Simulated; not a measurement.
# F6YCs2Na, r2SCAN: a self-consistent calculation at fixed positions

Program: an electronic-structure code (development build), plane waves with its own PAW datasets. The cell is a slab in vacuum. It was generated, and needn't be a real material.

## Input

Lengths are in Å, energies in eV and positions fractional. Keys for the starting density, mixing and convergence are left out.

```yaml
crystal:
  lattice:
    - [6.095451, 0.0, 0.0]
    - [2.95681, -5.622458, 0.0]
    - [0.0, 0.0, 14.619334]
  atoms:
    - { symbol: F, position: [0.279401, 0.801108, 0.036922] }
    - { symbol: F, position: [0.784379, 0.29368, 0.043549] }
    - { symbol: F, position: [0.94455, 0.479588, 0.21851] }
    - { symbol: F, position: [0.443369, 0.968396, 0.221786] }
    - { symbol: F, position: [0.438822, 0.472299, 0.218317] }
    - { symbol: F, position: [0.783912, 0.811959, 0.049508] }
    - { symbol: "Y", position: [0.273519, 0.314909, 0.306211] }
    - { symbol: Cs, position: [0.280684, 0.298994, 0.041309] }
    - { symbol: Cs, position: [0.951808, 0.977039, 0.218433] }
    - { symbol: Na, position: [0.60791, 0.628485, 0.126443] }
kpoints:
  mp_grid: { grid: [4, 3, 1], shift: [0.5, 0.0, 0.0] }
magnetization:
  spin_polarized: false
scf:
  occupations: { method: fermi_dirac }
  lower_state_search: "off"
hamiltonian:
  pseudopotentials: { kind: paw }
  xc: r2scan
basis:
  ecutwfc: 500
```

## Result

- Free energy: -21586.1634 eV per cell, -2158.6163 eV per atom (its zero depends on the PAW datasets)
- Energy extrapolated to zero smearing: -21586.0346 eV per cell
- Valence electrons: 80
- k-points at the start of the run: 6
- Spin: not polarised

Electrons near each atom are the smooth valence density's integral over a sphere (radii in Å: F 0.96, Y 1.40, Cs 1.40, Na 1.40). The spheres may overlap, only waves up to 11 Å⁻¹ are summed, and the values aren't ionic charges.

| Atom | Electrons |
|---|---|
| F 1 | 6.60 |
| F 2 | 6.62 |
| F 3 | 6.69 |
| F 4 | 6.68 |
| F 5 | 6.71 |
| F 6 | 6.60 |
| Y 7 | 8.72 |
| Cs 8 | 6.68 |
| Cs 9 | 6.67 |
| Na 10 | 8.53 |

Long-wave Fourier components of the smooth valence density, as its integral over the cell times exp(-iG·r), in electrons:

| h k l | d, Å | Re | Im |
|---|---|---|---|
| 0 0 1 | 14.619 | 37.1 | -52.5 |
| 0 0 2 | 7.310 | -8.59 | -27.4 |
| 0 1 0 | 5.622 | -8.18 | -1.24 |
| 1 0 0 | 5.395 | -7.18 | -3.02 |
| 1 1 0 | 5.322 | -5.51 | -3.85 |
| 0 1 1 | 5.248 | -4.42 | 13.9 |
| 0 1 -1 | 5.248 | 0.43 | -0.32 |
| 1 0 1 | 5.061 | -7.07 | 12.2 |
| 1 0 -1 | 5.061 | 0.31 | 0.81 |
| 1 1 1 | 5.001 | 1.93 | -0.31 |
| 1 1 -1 | 5.001 | 5.87 | -13.1 |
| 0 0 3 | 4.873 | 4.75 | 1.36 |
| 0 1 2 | 4.457 | 14.3 | 9.02 |
| 0 1 -2 | 4.457 | -5.88 | 2.00 |

This state isn't known to be the ground state.
